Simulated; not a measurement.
# Nb2C3Er2, PBE: a self-consistent calculation at fixed positions

Program: an electronic-structure code (development build), plane waves with its own PAW datasets. The cell is a known structure type with other elements put in, then strained and with its atoms displaced. It was generated, and needn't be a real material.

## Input

Lengths are in Å, energies in eV and positions fractional. Keys for the starting density, mixing and convergence are left out.

```yaml
crystal:
  lattice:
    - [0.006887, 3.371806, -0.006244]
    - [5.897218, -1.673873, 0.009121]
    - [2.083327, 0.014171, -5.403657]
  atoms:
    - { symbol: Nb, position: [0.181209, 0.364822, 0.662733] }
    - { symbol: Nb, position: [0.83863, 0.730347, 0.273152] }
    - { symbol: C, position: [0.979826, 0.009935, 0.978897] }
    - { symbol: Er, position: [0.43017, 0.832437, 0.812356] }
    - { symbol: Er, position: [0.591203, 0.215852, 0.170495] }
    - { symbol: C, position: [0.771989, 0.570414, 0.715356] }
    - { symbol: C, position: [0.205687, 0.467697, 0.215238] }
kpoints:
  mp_grid: { grid: [6, 3, 4], shift: [0.0, 0.0, 0.0] }
magnetization:
  spin_polarized: false
scf:
  occupations: { method: fermi_dirac }
  lower_state_search: "off"
hamiltonian:
  pseudopotentials: { kind: paw }
  xc: pbe
basis:
  ecutwfc: 420
```

## Result

- Free energy: -34029.8647 eV per cell, -4861.4092 eV per atom (its zero depends on the PAW datasets)
- Energy extrapolated to zero smearing: -34029.3530 eV per cell
- Valence electrons: 82
- k-points at the start of the run: 38
- Spin: not polarised

Electrons near each atom are the smooth valence density's integral over a sphere (radii in Å: Nb 1.40, C 1.06, Er 1.40). The spheres may overlap, only waves up to 11 Å⁻¹ are summed, and the values aren't ionic charges.

| Atom | Electrons |
|---|---|
| Nb 1 | 11.48 |
| Nb 2 | 11.68 |
| C 3 | 4.03 |
| Er 4 | 20.25 |
| Er 5 | 20.22 |
| C 6 | 3.77 |
| C 7 | 3.67 |

Long-wave Fourier components of the smooth valence density, as its integral over the cell times exp(-iG·r), in electrons:

| h k l | d, Å | Re | Im |
|---|---|---|---|
| 0 1 0 | 5.508 | 2.13 | 1.09 |
| 0 0 1 | 5.406 | 12.9 | -0.10 |
| 0 1 1 | 4.818 | -4.26 | 0.59 |
| 0 1 -1 | 3.310 | 25.1 | -2.19 |
| 1 0 0 | 3.226 | -15.9 | 1.79 |
| 1 -1 0 | 3.222 | -11.4 | 0.72 |
| 1 0 1 | 2.913 | 8.24 | 0.51 |
| 0 2 1 | 2.913 | -26.1 | 8.97 |
| 1 -1 -1 | 2.900 | 11.9 | 0.73 |
| 0 1 2 | 2.867 | -23.7 | 2.65 |
| 0 2 0 | 2.754 | -20.6 | 9.61 |
| 0 0 2 | 2.703 | -27.1 | -6.74 |
| 1 -1 1 | 2.652 | -28.3 | -5.80 |
| 1 0 -1 | 2.647 | -26.6 | 5.07 |

This state isn't known to be the ground state.
